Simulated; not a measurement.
# Pt3Pr, r2SCAN +U: a self-consistent calculation at fixed positions

Program: an electronic-structure code (development build), plane waves with its own PAW datasets. The cell is a known structure type with other elements put in, at an estimated volume. It was generated, and needn't be a real material.

## Input

Lengths are in Å, energies in eV and positions fractional. Keys for the starting density, mixing and convergence are left out.

```yaml
crystal:
  lattice:
    - [4.112688, 0.0, 0.0]
    - [0.0, 4.112688, 0.0]
    - [0.0, 0.0, 4.112688]
  atoms:
    - { symbol: Pt, position: [0.0, 0.5, 0.5] }
    - { symbol: Pt, position: [0.5, 0.0, 0.5] }
    - { symbol: Pt, position: [0.5, 0.5, 0.0] }
    - { symbol: Pr, position: [0.0, 0.0, 0.0] }
kpoints:
  mp_grid: { grid: [5, 5, 5], shift: [0.5, 0.5, 0.5] }
magnetization:
  spin_polarized: false
scf:
  occupations: { method: fermi_dirac }
hamiltonian:
  pseudopotentials: { kind: paw }
  xc: r2scan
  hubbard:
    projectors: all-electron-ortho-atomic
    sites: [{ species: Pr, l: f, u_eff: 5.15 }]
basis:
  ecutwfc: 500
```

## Result

- Free energy: -44560.1721 eV per cell, -11140.0430 eV per atom (its zero depends on the PAW datasets)
- Energy extrapolated to zero smearing: -44560.1236 eV per cell
- Valence electrons: 67
- k-points at the start of the run: 63 (the crystal's symmetry wasn't imposed)
- Spin: not polarised

Electrons near each atom are the smooth valence density's integral over a sphere (radii in Å: Pt 1.40, Pr 1.40). The spheres may overlap, only waves up to 11 Å⁻¹ are summed, and the values aren't ionic charges.

| Atom | Electrons |
|---|---|
| Pt 1 | 17.09 |
| Pt 2 | 17.08 |
| Pt 3 | 17.08 |
| Pr 4 | 10.69 |

Eigenvalues of the Hubbard occupation matrices (for one spin):

- Pr 4 4f: 0.01 0.01 0.01 0.01 0.02 0.02 0.99

Long-wave Fourier components of the smooth valence density, as its integral over the cell times exp(-iG·r), in electrons:

| h k l | d, Å | Re | Im |
|---|---|---|---|
| 0 0 1 | 4.113 | -5.63 | 0.00 |
| 0 1 0 | 4.113 | -5.63 | 0.00 |
| 1 0 0 | 4.113 | -5.63 | 0.00 |
| 0 1 1 | 2.908 | -5.26 | 0.00 |
| 0 1 -1 | 2.908 | -5.26 | 0.00 |
| 1 0 1 | 2.908 | -5.23 | 0.00 |
| 1 0 -1 | 2.908 | -5.23 | 0.00 |
| 1 1 0 | 2.908 | -5.23 | 0.00 |
| 1 -1 0 | 2.908 | -5.23 | 0.00 |
| 1 1 1 | 2.374 | 28.7 | 0.00 |
| 1 1 -1 | 2.374 | 28.7 | 0.00 |
| 1 -1 1 | 2.374 | 28.7 | 0.00 |
| 1 -1 -1 | 2.374 | 28.7 | 0.00 |
| 0 0 2 | 2.056 | 22.7 | 0.00 |

This state isn't known to be the ground state.
